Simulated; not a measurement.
# Co8Gd4, PBE: a self-consistent calculation at fixed positions

Program: an electronic-structure code (development build), plane waves with its own PAW datasets. The cell is a known structure type with other elements put in, then strained and with its atoms displaced. It was generated, and needn't be a real material.

## Input

Lengths are in Å, energies in eV and positions fractional. Keys for the starting density, mixing and convergence are left out.

```yaml
crystal:
  lattice:
    - [2.709652, 4.637383, -0.009184]
    - [-2.708321, 4.636614, -0.002218]
    - [-0.011373, -0.010747, 8.722736]
  atoms:
    - { symbol: Co, position: [0.977065, 0.014537, 0.988657] }
    - { symbol: Co, position: [0.035012, 0.969468, 0.511124] }
    - { symbol: Co, position: [0.844188, 0.851496, 0.250346] }
    - { symbol: Co, position: [0.170624, 0.652879, 0.733126] }
    - { symbol: Co, position: [0.386108, 0.802695, 0.223006] }
    - { symbol: Co, position: [0.147182, 0.157139, 0.759792] }
    - { symbol: Co, position: [0.783926, 0.32946, 0.234626] }
    - { symbol: Co, position: [0.640173, 0.188226, 0.728674] }
    - { symbol: Gd, position: [0.319052, 0.286231, 0.060321] }
    - { symbol: Gd, position: [0.644475, 0.692398, 0.555393] }
    - { symbol: Gd, position: [0.317973, 0.298346, 0.46314] }
    - { symbol: Gd, position: [0.682688, 0.694896, 0.947683] }
kpoints:
  mp_grid: { grid: [4, 4, 2], shift: [0.0, 0.5, 0.0] }
magnetization:
  spin_polarized: false
scf:
  occupations: { method: fermi_dirac }
  lower_state_search: "off"
hamiltonian:
  pseudopotentials: { kind: paw }
  xc: pbe
basis:
  ecutwfc: 420
```

## Result

- Free energy: -78308.3530 eV per cell, -6525.6961 eV per atom (its zero depends on the PAW datasets)
- Energy extrapolated to zero smearing: -78306.5286 eV per cell
- Valence electrons: 208
- k-points at the start of the run: 16
- Spin: not polarised

Electrons near each atom are the smooth valence density's integral over a sphere (radii in Å: Co 1.39, Gd 1.40). The spheres may overlap, only waves up to 11 Å⁻¹ are summed, and the values aren't ionic charges.

| Atom | Electrons |
|---|---|
| Co 1 | 16.48 |
| Co 2 | 16.48 |
| Co 3 | 16.45 |
| Co 4 | 16.48 |
| Co 5 | 16.48 |
| Co 6 | 16.52 |
| Co 7 | 16.46 |
| Co 8 | 16.47 |
| Gd 9 | 15.94 |
| Gd 10 | 15.95 |
| Gd 11 | 15.94 |
| Gd 12 | 15.95 |

Long-wave Fourier components of the smooth valence density, as its integral over the cell times exp(-iG·r), in electrons:

| h k l | d, Å | Re | Im |
|---|---|---|---|
| 0 0 1 | 8.723 | 0.76 | 3.42 |
| 1 0 0 | 4.679 | 10.0 | 0.90 |
| 0 1 0 | 4.678 | 24.3 | -0.28 |
| 1 1 0 | 4.637 | 11.5 | -0.48 |
| 0 0 2 | 4.361 | -13.6 | -16.5 |
| 1 0 -1 | 4.129 | -12.9 | -0.57 |
| 0 1 1 | 4.124 | 12.2 | -2.99 |
| 0 1 -1 | 4.120 | -7.84 | -2.50 |
| 1 0 1 | 4.117 | 17.6 | 13.1 |
| 1 1 -1 | 4.099 | 6.50 | -4.76 |
| 1 1 1 | 4.090 | -11.6 | -5.35 |
| 1 0 -2 | 3.196 | 5.01 | -13.5 |
| 0 1 2 | 3.192 | 4.94 | 2.80 |
| 0 1 -2 | 3.188 | 4.25 | -0.17 |

This state isn't known to be the ground state.
